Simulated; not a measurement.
# Sc2Al2N2C2, r2SCAN: a self-consistent calculation at fixed positions

Program: an electronic-structure code (development build), plane waves with its own PAW datasets. The cell is a known structure type with other elements put in, at an estimated volume. It was generated, and needn't be a real material.

## Input

Lengths are in Å, energies in eV and positions fractional. Keys for the starting density, mixing and convergence are left out.

```yaml
crystal:
  lattice:
    - [1.649886, 2.85768, 0.0]
    - [-1.649886, 2.85768, 0.0]
    - [0.0, -1.90512, 10.161451]
  atoms:
    - { symbol: Sc, position: [0.0, 0.0, 0.0] }
    - { symbol: Sc, position: [0.5, 0.5, 0.5] }
    - { symbol: Al, position: [0.73919, 0.73919, 0.21757] }
    - { symbol: Al, position: [0.26081, 0.26081, 0.78243] }
    - { symbol: "N", position: [0.19972, 0.19972, 0.59916] }
    - { symbol: "N", position: [0.80028, 0.80028, 0.40084] }
    - { symbol: C, position: [0.61816, 0.61816, 0.85448] }
    - { symbol: C, position: [0.38184, 0.38184, 0.14552] }
kpoints:
  mp_grid: { grid: [6, 6, 2], shift: [0.5, 0.5, 0.5] }
magnetization:
  spin_polarized: false
scf:
  occupations: { method: fermi_dirac }
  lower_state_search: "off"
hamiltonian:
  pseudopotentials: { kind: paw }
  xc: r2scan
basis:
  ecutwfc: 500
```

## Result

- Free energy: -6640.1443 eV per cell, -830.0180 eV per atom (its zero depends on the PAW datasets)
- Energy extrapolated to zero smearing: -6640.0577 eV per cell
- Valence electrons: 46
- k-points at the start of the run: 21
- Spin: not polarised

Electrons near each atom are the smooth valence density's integral over a sphere (radii in Å: Sc 1.40, Al 1.40, N 1.02, C 1.06). The spheres may overlap, only waves up to 11 Å⁻¹ are summed, and the values aren't ionic charges.

| Atom | Electrons |
|---|---|
| Sc 1 | 9.77 |
| Sc 2 | 10.07 |
| Al 3 | 3.01 |
| Al 4 | 3.01 |
| N 5 | 4.90 |
| N 6 | 4.90 |
| C 7 | 3.89 |
| C 8 | 3.89 |

Long-wave Fourier components of the smooth valence density, as its integral over the cell times exp(-iG·r), in electrons:

| h k l | d, Å | Re | Im |
|---|---|---|---|
| 0 0 1 | 10.162 | -2.19 | 0.00 |
| 0 0 2 | 5.081 | 15.6 | 0.00 |
| 0 0 3 | 3.387 | -3.80 | 0.00 |
| 0 1 0 | 2.845 | -1.44 | 0.00 |
| 1 0 0 | 2.845 | -1.44 | 0.00 |
| 1 1 -1 | 2.845 | -1.43 | 0.00 |
| 1 1 0 | 2.809 | 6.23 | 0.00 |
| 0 1 -1 | 2.809 | 6.23 | 0.00 |
| 1 0 -1 | 2.809 | 6.23 | 0.00 |
| 1 1 -2 | 2.676 | 9.56 | 0.00 |
| 0 1 1 | 2.676 | 9.55 | 0.00 |
| 1 0 1 | 2.676 | 9.55 | 0.00 |
| 1 1 1 | 2.588 | 9.39 | 0.00 |
| 0 1 -2 | 2.588 | 9.41 | 0.00 |

This state isn't known to be the ground state.
